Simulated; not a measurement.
# Na2MnClO2, PBE with spin-orbit coupling: a self-consistent calculation at fixed positions

Program: an electronic-structure code (development build), plane waves with its own PAW datasets. The cell is a known structure type with other elements put in, at an estimated volume. It was generated, and needn't be a real material.

## Input

Lengths are in Å, energies in eV and positions fractional. Keys for the starting density, mixing and convergence are left out.

```yaml
crystal:
  lattice:
    - [1.938724, 3.357966, 0.0]
    - [-1.938724, 3.357966, 0.0]
    - [0.0, -2.238644, 8.659993]
  atoms:
    - { symbol: Na, position: [0.255, 0.255, 0.765] }
    - { symbol: Na, position: [0.745, 0.745, 0.235] }
    - { symbol: Mn, position: [0.5, 0.5, 0.5], spin: 4.5, spin_axis: [0.5, 0.86603, 0.0] }
    - { symbol: Cl, position: [0.0, 0.0, 0.0] }
    - { symbol: O, position: [0.437, 0.437, 0.311] }
    - { symbol: O, position: [0.563, 0.563, 0.689] }
kpoints:
  mp_grid: { grid: [5, 5, 2], shift: [0.0, 0.0, 0.0] }
magnetization:
  noncollinear: true
  spin_orbit: true
scf:
  occupations: { method: methfessel_paxton, width: 0.1485 }
hamiltonian:
  pseudopotentials: { kind: paw_fr }
  xc: pbe
basis:
  ecutwfc: 420
```

## Result

- Free energy: -9088.1262 eV per cell, -1514.6877 eV per atom (its zero depends on the PAW datasets)
- Energy extrapolated to zero smearing: -9088.1260 eV per cell
- Valence electrons: 52
- k-points at the start of the run: 26
- Spin: spinor wavefunctions
- Total spin moment of the cell: about (0.1, 0.2, 1.4) μB

Electrons near each atom are the smooth valence density's integral over a sphere (radii in Å: Na 1.40, Mn 1.40, Cl 1.28, O 0.95). The spheres may overlap, only waves up to 11 Å⁻¹ are summed, and the values aren't ionic charges. The spin moments are the program's own, under a smooth weight round each atom that overlaps its neighbours', so an atom can show some of a neighbour's spin and they needn't add up to the total.

| Atom | Electrons | Spin moment (x, y, z), μB |
|---|---|---|
| Na 1 | 8.32 | 0.00, 0.00, 0.00 |
| Na 2 | 8.32 | 0.00, 0.00, 0.00 |
| Mn 3 | 16.04 | 0.12, 0.25, 1.41 |
| Cl 4 | 6.16 | -0.01, -0.01, -0.07 |
| O 5 | 5.69 | 0.01, 0.01, 0.07 |
| O 6 | 5.69 | 0.01, 0.01, 0.07 |

Long-wave Fourier components of the smooth valence density, as its integral over the cell times exp(-iG·r), in electrons:

| h k l | d, Å | Re | Im |
|---|---|---|---|
| 0 0 1 | 8.660 | -10.3 | 0.00 |
| 0 0 2 | 4.330 | -4.91 | 0.00 |
| 0 1 0 | 3.330 | -16.0 | 0.00 |
| 1 0 0 | 3.330 | -16.0 | 0.00 |
| 1 1 -1 | 3.330 | -16.0 | 0.00 |
| 0 1 -1 | 3.251 | 7.52 | 0.00 |
| 1 0 -1 | 3.251 | 7.53 | 0.00 |
| 1 1 0 | 3.251 | 7.53 | 0.00 |
| 0 1 1 | 2.983 | 26.8 | 0.00 |
| 1 0 1 | 2.983 | 26.8 | 0.00 |
| 1 1 -2 | 2.983 | 26.8 | 0.00 |
| 0 0 3 | 2.887 | -2.47 | 0.00 |
| 0 1 -2 | 2.820 | -5.29 | 0.00 |
| 1 0 -2 | 2.820 | -5.29 | 0.00 |

This state isn't known to be the ground state.
